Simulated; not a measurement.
# K2Ni2I6, r2SCAN: a self-consistent calculation at fixed positions

Program: an electronic-structure code (development build), plane waves with its own PAW datasets. The cell is a known structure type with other elements put in, then strained and with its atoms displaced. It was generated, and needn't be a real material.

## Input

Lengths are in Å, energies in eV and positions fractional. Keys for the starting density, mixing and convergence are left out.

```yaml
crystal:
  lattice:
    - [7.907433, -0.02423, 0.006768]
    - [-3.9747, 6.886958, -0.017311]
    - [0.00567, -0.013472, 6.637834]
  atoms:
    - { symbol: K, position: [0.345831, 0.716418, 0.778784] }
    - { symbol: K, position: [0.68575, 0.348147, 0.205318] }
    - { symbol: Ni, position: [0.990464, 0.992737, 0.024614] }
    - { symbol: Ni, position: [0.984614, 0.99339, 0.500817] }
    - { symbol: I, position: [0.122962, 0.330236, 0.253227] }
    - { symbol: I, position: [0.845848, 0.161099, 0.80724] }
    - { symbol: I, position: [0.647718, 0.812255, 0.247161] }
    - { symbol: I, position: [0.811933, 0.614564, 0.768041] }
    - { symbol: I, position: [0.160511, 0.845366, 0.279645] }
    - { symbol: I, position: [0.326156, 0.198509, 0.739765] }
kpoints:
  mp_grid: { grid: [3, 3, 3], shift: [0.0, 0.0, 0.5] }
magnetization:
  spin_polarized: false
scf:
  occupations: { method: cold, width: 0.1624 }
  lower_state_search: "off"
hamiltonian:
  pseudopotentials: { kind: paw }
  xc: r2scan
basis:
  ecutwfc: 500
```

## Result

- Free energy: -59949.3273 eV per cell, -5994.9327 eV per atom (its zero depends on the PAW datasets)
- Energy extrapolated to zero smearing: -59949.3244 eV per cell
- Valence electrons: 156
- k-points at the start of the run: 14
- Spin: not polarised

Electrons near each atom are the smooth valence density's integral over a sphere (radii in Å: K 1.40, Ni 1.38, I 1.40). The spheres may overlap, only waves up to 11 Å⁻¹ are summed, and the values aren't ionic charges.

| Atom | Electrons |
|---|---|
| K 1 | 7.78 |
| K 2 | 7.79 |
| Ni 3 | 17.18 |
| Ni 4 | 17.09 |
| I 5 | 15.08 |
| I 6 | 15.10 |
| I 7 | 15.08 |
| I 8 | 15.08 |
| I 9 | 15.10 |
| I 10 | 15.05 |

Long-wave Fourier components of the smooth valence density, as its integral over the cell times exp(-iG·r), in electrons:

| h k l | d, Å | Re | Im |
|---|---|---|---|
| 0 1 0 | 6.875 | 36.1 | -1.29 |
| 1 -1 0 | 6.873 | 39.7 | 2.57 |
| 1 0 0 | 6.837 | 43.5 | 5.21 |
| 0 0 1 | 6.638 | 6.50 | -3.14 |
| 0 1 -1 | 4.785 | -16.3 | 1.13 |
| 1 -1 1 | 4.783 | 10.1 | 4.39 |
| 1 -1 -1 | 4.766 | -16.0 | 4.45 |
| 0 1 1 | 4.766 | 13.0 | -9.32 |
| 1 0 -1 | 4.764 | 9.63 | 15.0 |
| 1 0 1 | 4.761 | -8.77 | 2.59 |
| 1 -2 0 | 3.976 | 17.6 | 9.63 |
| 1 1 0 | 3.955 | 18.9 | -11.3 |
| 2 -1 0 | 3.954 | 16.4 | 4.54 |
| 0 2 0 | 3.437 | -8.77 | 5.32 |

This state isn't known to be the ground state.
